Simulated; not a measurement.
# La3Rh3Ga, PBE: a self-consistent calculation at fixed positions

Program: an electronic-structure code (development build), plane waves with its own PAW datasets. The cell is a known structure type with other elements put in, at an estimated volume. It was generated, and needn't be a real material.

## Input

Lengths are in Å, energies in eV and positions fractional. Keys for the starting density, mixing and convergence are left out.

```yaml
crystal:
  lattice:
    - [5.561883, 0.0, 0.0]
    - [0.0, 5.561883, 0.0]
    - [0.0, 0.0, 5.561883]
  atoms:
    - { symbol: La, position: [0.5, 0.5, 0.0] }
    - { symbol: La, position: [0.0, 0.5, 0.5] }
    - { symbol: La, position: [0.5, 0.0, 0.5] }
    - { symbol: Rh, position: [0.5, 0.0, 0.0] }
    - { symbol: Rh, position: [0.0, 0.5, 0.0] }
    - { symbol: Rh, position: [0.0, 0.0, 0.5] }
    - { symbol: Ga, position: [0.5, 0.5, 0.5] }
kpoints:
  mp_grid: { grid: [3, 3, 3], shift: [0.5, 0.5, 0.5] }
magnetization:
  spin_polarized: false
scf:
  occupations: { method: fermi_dirac }
  lower_state_search: "off"
hamiltonian:
  pseudopotentials: { kind: paw }
  xc: pbe
basis:
  ecutwfc: 420
```

## Result

- Free energy: -41739.9175 eV per cell, -5962.8454 eV per atom (its zero depends on the PAW datasets)
- Energy extrapolated to zero smearing: -41739.8255 eV per cell
- Valence electrons: 97
- k-points at the start of the run: 4
- Spin: not polarised

Electrons near each atom are the smooth valence density's integral over a sphere (radii in Å: La 1.40, Rh 1.40, Ga 1.40). The spheres may overlap, only waves up to 11 Å⁻¹ are summed, and the values aren't ionic charges.

| Atom | Electrons |
|---|---|
| La 1 | 8.49 |
| La 2 | 8.49 |
| La 3 | 8.49 |
| Rh 4 | 16.19 |
| Rh 5 | 16.19 |
| Rh 6 | 16.19 |
| Ga 7 | 12.46 |

Long-wave Fourier components of the smooth valence density, as its integral over the cell times exp(-iG·r), in electrons:

| h k l | d, Å | Re | Im |
|---|---|---|---|
| 0 0 1 | 5.562 | -4.57 | 0.00 |
| 0 1 0 | 5.562 | -4.57 | 0.00 |
| 1 0 0 | 5.562 | -4.57 | 0.00 |
| 0 1 1 | 3.933 | -8.34 | 0.00 |
| 0 1 -1 | 3.933 | -8.34 | 0.00 |
| 1 0 1 | 3.933 | -8.34 | 0.00 |
| 1 0 -1 | 3.933 | -8.34 | 0.00 |
| 1 1 0 | 3.933 | -8.34 | 0.00 |
| 1 -1 0 | 3.933 | -8.34 | 0.00 |
| 1 1 1 | 3.211 | -29.9 | 0.00 |
| 1 1 -1 | 3.211 | -29.9 | 0.00 |
| 1 -1 1 | 3.211 | -29.9 | 0.00 |
| 1 -1 -1 | 3.211 | -29.9 | 0.00 |
| 0 0 2 | 2.781 | 49.4 | 0.00 |

This state isn't known to be the ground state.
